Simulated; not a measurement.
# NaNbH3, HSE06: a self-consistent calculation at fixed positions

Program: an electronic-structure code (development build), plane waves with its own PAW datasets. The cell is a known structure type with other elements put in, at an estimated volume. It was generated, and needn't be a real material.

## Input

Lengths are in Å, energies in eV and positions fractional. Keys for the starting density, mixing and convergence are left out.

```yaml
crystal:
  lattice:
    - [3.473223, 0.0, 0.0]
    - [0.0, 3.473223, 0.0]
    - [0.0, 0.0, 3.473223]
  atoms:
    - { symbol: Na, position: [0.5, 0.5, 0.5] }
    - { symbol: Nb, position: [0.0, 0.0, 0.0], spin: 1.0 }
    - { symbol: H, position: [0.0, 0.0, 0.5] }
    - { symbol: H, position: [0.5, 0.0, 0.0] }
    - { symbol: H, position: [0.0, 0.5, 0.0] }
kpoints:
  mp_grid: { grid: [5, 5, 5], shift: [0, 0, 0] }
magnetization:
  spin_polarized: true
scf:
  occupations: { method: cold, width: 0.0526 }
hamiltonian:
  pseudopotentials: { kind: paw }
  xc: hse06
basis:
  ecutwfc: 420
```

## Result

- Free energy: -6087.0682 eV per cell, -1217.4136 eV per atom (its zero depends on the PAW datasets)
- Energy extrapolated to zero smearing: -6087.0681 eV per cell
- Valence electrons: 25
- k-points at the start of the run: 10
- Spin: collinear
- Total spin moment of the cell: about 2.0 μB

Electrons near each atom are the smooth valence density's integral over a sphere (radii in Å: Na 1.40, Nb 1.40, H 0.66). The spheres may overlap, only waves up to 11 Å⁻¹ are summed, and the values aren't ionic charges. The spin moments are the program's own, from other spheres that don't overlap.

| Atom | Electrons | Spin moment, μB |
|---|---|---|
| Na 1 | 8.60 | 0.04 |
| Nb 2 | 11.88 | 0.54 |
| H 3 | 0.82 | 0.03 |
| H 4 | 0.82 | 0.03 |
| H 5 | 0.82 | 0.03 |

Long-wave Fourier components of the smooth valence density, as its integral over the cell times exp(-iG·r), in electrons:

| h k l | d, Å | Re | Im |
|---|---|---|---|
| 0 0 1 | 3.473 | 1.59 | 0.00 |
| 0 1 0 | 3.473 | 1.62 | 0.00 |
| 1 0 0 | 3.473 | 1.59 | 0.00 |
| 0 1 1 | 2.456 | 10.7 | 0.00 |
| 0 1 -1 | 2.456 | 10.7 | 0.00 |
| 1 0 1 | 2.456 | 10.7 | 0.00 |
| 1 0 -1 | 2.456 | 10.7 | 0.00 |
| 1 1 0 | 2.456 | 10.7 | 0.00 |
| 1 -1 0 | 2.456 | 10.7 | 0.00 |
| 1 1 1 | 2.005 | -3.06 | 0.00 |
| 1 1 -1 | 2.005 | -3.06 | 0.00 |
| 1 -1 1 | 2.005 | -3.06 | 0.00 |
| 1 -1 -1 | 2.005 | -3.06 | 0.00 |
| 0 0 2 | 1.737 | 8.70 | 0.00 |

This state isn't known to be the ground state.
